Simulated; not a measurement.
# Ru8Sb4, PBE: a self-consistent calculation at fixed positions

Program: an electronic-structure code (development build), plane waves with its own PAW datasets. The cell is a known structure type with other elements put in, then strained and with its atoms displaced. It was generated, and needn't be a real material.

## Input

Lengths are in Å, energies in eV and positions fractional. Keys for the starting density, mixing and convergence are left out.

```yaml
crystal:
  lattice:
    - [5.184878, -0.017779, -0.026977]
    - [-2.607836, 4.414163, 0.058778]
    - [-0.044824, 0.086895, 8.491031]
  atoms:
    - { symbol: Ru, position: [0.014472, 0.976411, 0.009634] }
    - { symbol: Ru, position: [0.997597, 0.006492, 0.501025] }
    - { symbol: Ru, position: [0.844496, 0.666357, 0.245421] }
    - { symbol: Ru, position: [0.14075, 0.818586, 0.744644] }
    - { symbol: Ru, position: [0.316717, 0.148956, 0.244349] }
    - { symbol: Ru, position: [0.173862, 0.353039, 0.759519] }
    - { symbol: Ru, position: [0.830215, 0.172454, 0.239421] }
    - { symbol: Ru, position: [0.661916, 0.820391, 0.745475] }
    - { symbol: Sb, position: [0.325109, 0.663295, 0.062695] }
    - { symbol: Sb, position: [0.669241, 0.323515, 0.569982] }
    - { symbol: Sb, position: [0.348628, 0.664777, 0.422012] }
    - { symbol: Sb, position: [0.672789, 0.333689, 0.943658] }
kpoints:
  mp_grid: { grid: [4, 4, 2], shift: [0.0, 0.5, 0.0] }
magnetization:
  spin_polarized: false
scf:
  occupations: { method: fermi_dirac }
  lower_state_search: "off"
hamiltonian:
  pseudopotentials: { kind: paw }
  xc: pbe
basis:
  ecutwfc: 420
```

## Result

- Free energy: -72961.6325 eV per cell, -6080.1360 eV per atom (its zero depends on the PAW datasets)
- Energy extrapolated to zero smearing: -72961.4229 eV per cell
- Valence electrons: 188
- k-points at the start of the run: 16
- Spin: not polarised

Electrons near each atom are the smooth valence density's integral over a sphere (radii in Å: Ru 1.40, Sb 1.40). The spheres may overlap, only waves up to 11 Å⁻¹ are summed, and the values aren't ionic charges.

| Atom | Electrons |
|---|---|
| Ru 1 | 15.54 |
| Ru 2 | 15.36 |
| Ru 3 | 15.56 |
| Ru 4 | 15.46 |
| Ru 5 | 15.55 |
| Ru 6 | 15.41 |
| Ru 7 | 15.46 |
| Ru 8 | 15.43 |
| Sb 9 | 13.18 |
| Sb 10 | 13.10 |
| Sb 11 | 13.11 |
| Sb 12 | 13.15 |

Long-wave Fourier components of the smooth valence density, as its integral over the cell times exp(-iG·r), in electrons:

| h k l | d, Å | Re | Im |
|---|---|---|---|
| 0 0 1 | 8.489 | 2.91 | -1.93 |
| 1 -1 0 | 4.481 | 13.2 | -2.34 |
| 1 0 0 | 4.455 | 17.6 | -0.57 |
| 0 1 0 | 4.404 | 12.5 | 3.21 |
| 0 0 2 | 4.245 | -19.3 | -4.90 |
| 1 -1 -1 | 3.995 | 4.79 | -4.37 |
| 1 0 1 | 3.947 | 5.37 | -2.56 |
| 0 1 1 | 3.943 | -7.92 | -2.98 |
| 1 0 -1 | 3.942 | -2.19 | -1.38 |
| 1 -1 1 | 3.932 | -7.47 | -2.69 |
| 0 1 -1 | 3.877 | 4.95 | 4.09 |
| 1 -1 -2 | 3.112 | 1.76 | -1.82 |
| 0 1 2 | 3.088 | -1.29 | -5.94 |
| 1 0 2 | 3.075 | -0.78 | -1.61 |

This state isn't known to be the ground state.
